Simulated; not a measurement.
# K2Cu2N6, r2SCAN: a self-consistent calculation at fixed positions

Program: an electronic-structure code (development build), plane waves with its own PAW datasets. The cell is a known structure type with other elements put in, at an estimated volume. It was generated, and needn't be a real material.

## Input

Lengths are in Å, energies in eV and positions fractional. Keys for the starting density, mixing and convergence are left out.

```yaml
crystal:
  lattice:
    - [-2.816687, 2.816687, 3.774295]
    - [2.816687, -2.816687, 3.774295]
    - [2.816687, 2.816687, -3.774295]
  atoms:
    - { symbol: K, position: [0.25, 0.25, 0.0] }
    - { symbol: K, position: [0.75, 0.75, 0.0] }
    - { symbol: Cu, position: [0.5, 0.0, 0.5] }
    - { symbol: Cu, position: [0.0, 0.5, 0.5] }
    - { symbol: "N", position: [0.75, 0.25, 0.5] }
    - { symbol: "N", position: [0.25, 0.75, 0.5] }
    - { symbol: "N", position: [0.723, 0.223, 0.946] }
    - { symbol: "N", position: [0.223, 0.277, 0.5] }
    - { symbol: "N", position: [0.277, 0.777, 0.054] }
    - { symbol: "N", position: [0.777, 0.723, 0.5] }
kpoints:
  mp_grid: { grid: [4, 4, 5], shift: [0.5, 0.5, 0.5] }
magnetization:
  spin_polarized: false
scf:
  occupations: { method: fermi_dirac }
  lower_state_search: "off"
hamiltonian:
  pseudopotentials: { kind: paw }
  xc: r2scan
basis:
  ecutwfc: 500
```

## Result

- Free energy: -18637.1022 eV per cell, -1863.7102 eV per atom (its zero depends on the PAW datasets)
- Energy extrapolated to zero smearing: -18636.9673 eV per cell
- Valence electrons: 86
- k-points at the start of the run: 26
- Spin: not polarised

Electrons near each atom are the smooth valence density's integral over a sphere (radii in Å: K 1.40, Cu 1.40, N 1.02). The spheres may overlap, only waves up to 11 Å⁻¹ are summed, and the values aren't ionic charges.

| Atom | Electrons |
|---|---|
| K 1 | 7.97 |
| K 2 | 7.97 |
| Cu 3 | 20.04 |
| Cu 4 | 20.04 |
| N 5 | 4.55 |
| N 6 | 4.55 |
| N 7 | 4.55 |
| N 8 | 4.55 |
| N 9 | 4.55 |
| N 10 | 4.55 |

Long-wave Fourier components of the smooth valence density, as its integral over the cell times exp(-iG·r), in electrons:

| h k l | d, Å | Re | Im |
|---|---|---|---|
| 1 -1 0 | 3.983 | -27.6 | 0.00 |
| 0 0 1 | 3.983 | -27.6 | 0.00 |
| 1 1 -1 | 3.774 | 26.9 | 0.00 |
| 1 -1 -1 | 2.817 | 31.9 | 0.00 |
| 1 -1 1 | 2.817 | 31.9 | 0.00 |
| 0 2 -1 | 2.740 | -31.0 | 0.00 |
| 1 1 0 | 2.740 | -31.0 | 0.00 |
| 1 1 -2 | 2.740 | -31.0 | 0.00 |
| 2 0 -1 | 2.740 | -31.0 | 0.00 |
| 0 1 1 | 2.390 | 3.43 | 0.00 |
| 1 -2 0 | 2.390 | -3.43 | 0.00 |
| 2 -1 -1 | 2.390 | -3.43 | 0.00 |
| 0 1 -2 | 2.390 | -3.43 | 0.00 |
| 1 0 1 | 2.390 | -3.43 | 0.00 |

This state isn't known to be the ground state.
